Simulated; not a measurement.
# InW2, r2SCAN: a self-consistent calculation at fixed positions

Program: an electronic-structure code (development build), plane waves with its own PAW datasets. The cell is a known structure type with other elements put in, at an estimated volume. It was generated, and needn't be a real material.

## Input

Lengths are in Å, energies in eV and positions fractional. Keys for the starting density, mixing and convergence are left out.

```yaml
crystal:
  lattice:
    - [0.0, 2.925964, 2.925964]
    - [2.925964, 0.0, 2.925964]
    - [2.925964, 2.925964, 0.0]
  atoms:
    - { symbol: In, position: [0.0, 0.0, 0.0] }
    - { symbol: W, position: [0.25, 0.25, 0.25] }
    - { symbol: W, position: [0.75, 0.75, 0.75] }
kpoints:
  mp_grid: { grid: [5, 5, 5], shift: [0.0, 0.0, 0.0] }
magnetization:
  spin_polarized: false
scf:
  occupations: { method: methfessel_paxton, width: 0.2984 }
  lower_state_search: "off"
hamiltonian:
  pseudopotentials: { kind: paw }
  xc: r2scan
basis:
  ecutwfc: 500
```

## Result

- Free energy: -26399.6174 eV per cell, -8799.8725 eV per atom (its zero depends on the PAW datasets)
- Energy extrapolated to zero smearing: -26399.6030 eV per cell
- Valence electrons: 41
- k-points at the start of the run: 10
- Spin: not polarised

Electrons near each atom are the smooth valence density's integral over a sphere (radii in Å: In 1.40, W 1.40). The spheres may overlap, only waves up to 11 Å⁻¹ are summed, and the values aren't ionic charges.

| Atom | Electrons |
|---|---|
| In 1 | 12.76 |
| W 2 | 12.72 |
| W 3 | 12.72 |

Long-wave Fourier components of the smooth valence density, as its integral over the cell times exp(-iG·r), in electrons:

| h k l | d, Å | Re | Im |
|---|---|---|---|
| 0 1 0 | 3.379 | 8.34 | 0.00 |
| 1 0 0 | 3.379 | 8.34 | 0.00 |
| 1 1 1 | 3.379 | 8.34 | 0.00 |
| 0 0 1 | 3.379 | 8.34 | 0.00 |
| 0 1 1 | 2.926 | -6.85 | 0.00 |
| 1 0 1 | 2.926 | -6.85 | 0.00 |
| 1 1 0 | 2.926 | -6.85 | 0.00 |
| 1 2 1 | 2.069 | 13.3 | 0.00 |
| 2 1 1 | 2.069 | 13.3 | 0.00 |
| 0 1 -1 | 2.069 | 13.3 | 0.00 |
| 1 0 -1 | 2.069 | 13.3 | 0.00 |
| 1 1 2 | 2.069 | 13.3 | 0.00 |
| 1 -1 0 | 2.069 | 13.3 | 0.00 |
| 0 1 2 | 1.764 | 3.73 | 0.00 |

This state isn't known to be the ground state.
